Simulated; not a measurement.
# S8Mo6Yb, PBE: a self-consistent calculation at fixed positions

Program: an electronic-structure code (development build), plane waves with its own PAW datasets. The cell is a slab in vacuum. It was generated, and needn't be a real material.

## Input

Lengths are in Å, energies in eV and positions fractional. Keys for the starting density, mixing and convergence are left out.

```yaml
crystal:
  lattice:
    - [6.572351, 0.0, 0.0]
    - [0.170812, 6.397391, 0.0]
    - [0.0, 0.0, 18.581448]
  atoms:
    - { symbol: S, position: [0.285779, 0.235349, 0.279581] }
    - { symbol: S, position: [0.767139, 0.77547, 0.124803] }
    - { symbol: S, position: [0.782119, 0.371795, 0.246291] }
    - { symbol: S, position: [0.207791, 0.744159, 0.336181] }
    - { symbol: S, position: [0.404335, 0.137794, 0.113557] }
    - { symbol: S, position: [0.28905, 0.625327, 0.160346] }
    - { symbol: S, position: [0.914909, 0.23834, 0.068446] }
    - { symbol: S, position: [0.660363, 0.873851, 0.293201] }
    - { symbol: Mo, position: [0.629511, 0.24925, 0.337761] }
    - { symbol: Mo, position: [0.47772, 0.566434, 0.27839] }
    - { symbol: Mo, position: [0.22929, 0.422751, 0.058754] }
    - { symbol: Mo, position: [0.469652, 0.797, 0.061857] }
    - { symbol: Mo, position: [0.603763, 0.45629, 0.133247] }
    - { symbol: Mo, position: [0.76235, 0.565129, 0.007821] }
    - { symbol: Yb, position: [0.016016, 0.006327, 0.2053] }
kpoints:
  mp_grid: { grid: [3, 3, 1], shift: [0.0, 0.0, 0.0] }
magnetization:
  spin_polarized: false
scf:
  occupations: { method: methfessel_paxton, width: 0.0101 }
  lower_state_search: "off"
hamiltonian:
  pseudopotentials: { kind: paw }
  xc: pbe
basis:
  ecutwfc: 420
```

## Result

- Free energy: -50744.8320 eV per cell, -3382.9888 eV per atom (its zero depends on the PAW datasets)
- Energy extrapolated to zero smearing: -50744.8321 eV per cell
- Valence electrons: 156
- k-points at the start of the run: 5
- Spin: not polarised

Electrons near each atom are the smooth valence density's integral over a sphere (radii in Å: S 1.32, Mo 1.40, Yb 1.40). The spheres may overlap, only waves up to 11 Å⁻¹ are summed, and the values aren't ionic charges.

| Atom | Electrons |
|---|---|
| S 1 | 5.29 |
| S 2 | 5.60 |
| S 3 | 5.73 |
| S 4 | 5.20 |
| S 5 | 5.50 |
| S 6 | 5.61 |
| S 7 | 5.35 |
| S 8 | 5.33 |
| Mo 9 | 12.79 |
| Mo 10 | 12.86 |
| Mo 11 | 12.63 |
| Mo 12 | 12.80 |
| Mo 13 | 12.94 |
| Mo 14 | 12.48 |
| Yb 15 | 21.97 |

Long-wave Fourier components of the smooth valence density, as the integral over the cell of the density times exp(-iG·r), in electrons:

| h k l | d, Å | Re | Im |
|---|---|---|---|
| 0 0 1 | 18.581 | 56.9 | -107 |
| 0 0 2 | 9.291 | -22.8 | -38.8 |
| 1 0 0 | 6.570 | -19.9 | 9.03 |
| 0 1 0 | 6.397 | -18.0 | -0.59 |
| 1 0 1 | 6.194 | 1.21 | 14.5 |
| 1 0 -1 | 6.194 | -5.04 | -9.64 |
| 0 0 3 | 6.194 | 15.5 | -7.79 |
| 0 1 1 | 6.049 | -21.6 | 9.75 |
| 0 1 -1 | 6.049 | -12.0 | 6.53 |
| 1 0 2 | 5.364 | -9.33 | -3.67 |
| 1 0 -2 | 5.364 | 0.78 | 7.11 |
| 0 1 2 | 5.269 | -14.6 | 10.7 |
| 0 1 -2 | 5.269 | -25.4 | 5.38 |
| 1 1 0 | 4.646 | 31.3 | -13.3 |

This state isn't known to be the ground state.
